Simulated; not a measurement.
# FeO3La, PBE0: a self-consistent calculation at fixed positions

Program: an electronic-structure code (development build), plane waves with its own PAW datasets. The cell matches entry 1542144 of the Crystallography Open Database, at 0.970 times its volume per atom.

## Input

Lengths are in Å, energies in eV and positions fractional. Keys for the starting density, mixing and convergence are left out.

```yaml
crystal:
  lattice:
    - [3.85033887, 0.0, 0.0]
    - [0.0, 3.85033887, 0.0]
    - [0.0, 0.0, 3.85033887]
  atoms:
    - { symbol: Fe, position: [0.5, 0.5, 0.5], spin: 4.0 }
    - { symbol: O, position: [0.5, 0.5, 0.0] }
    - { symbol: O, position: [0.0, 0.5, 0.5] }
    - { symbol: O, position: [0.5, 0.0, 0.5] }
    - { symbol: La, position: [0.0, 0.0, 0.0] }
kpoints:
  mp_grid: { grid: [2, 2, 2], shift: [0, 0, 0] }
magnetization:
  spin_polarized: true
scf:
  occupations: { method: methfessel_paxton, width: 0.0348 }
hamiltonian:
  pseudopotentials: { kind: paw }
  xc: pbe0
basis:
  ecutwfc: 420
```

## Result

The hybrid ran on the mesh above. Its free energy and density were then corrected to a 5×5×5 mesh, by adding the change that a PBE run showed between the two meshes.

- Free energy: -12439.3857 eV per cell, -2487.8771 eV per atom (its zero depends on the PAW datasets)
- Valence electrons: 45
- Spin: collinear
- Total spin moment of the cell: about 3.3 μB

Electrons near each atom are the smooth valence density's integral over a sphere (radii in Å: Fe 1.40, O 0.95, La 1.40). The spheres may overlap, only waves up to 11 Å⁻¹ are summed, and the values aren't ionic charges. The spin moments are the program's own, from other spheres that don't overlap.

| Atom | Electrons | Spin moment, μB |
|---|---|---|
| Fe 1 | 16.77 | 3.35 |
| O 2 | 5.76 | 0.06 |
| O 3 | 5.76 | 0.06 |
| O 4 | 5.76 | 0.06 |
| La 5 | 8.03 | -0.01 |

Long-wave Fourier components of the smooth valence density, as the integral over the cell of the density times exp(-iG·r), in electrons:

| h k l | d, Å | Re | Im |
|---|---|---|---|
| 0 0 1 | 3.850 | -12.1 | 0.00 |
| 0 1 0 | 3.850 | -12.1 | 0.00 |
| 1 0 0 | 3.850 | -12.1 | 0.00 |
| 0 1 1 | 2.723 | 9.69 | 0.00 |
| 0 1 -1 | 2.723 | 9.69 | 0.00 |
| 1 0 1 | 2.723 | 9.69 | 0.00 |
| 1 0 -1 | 2.723 | 9.69 | 0.00 |
| 1 1 0 | 2.723 | 9.69 | 0.00 |
| 1 -1 0 | 2.723 | 9.69 | 0.00 |
| 1 1 1 | 2.223 | 3.31 | 0.00 |
| 1 1 -1 | 2.223 | 3.31 | 0.00 |
| 1 -1 1 | 2.223 | 3.31 | 0.00 |
| 1 -1 -1 | 2.223 | 3.31 | 0.00 |
| 0 0 2 | 1.925 | 17.8 | 0.00 |

This state isn't known to be the ground state. The atoms' spin moments are those before the correction to the finer mesh. A hybrid can settle in a wrong state on a partly filled d or f shell, so these values are doubtful.
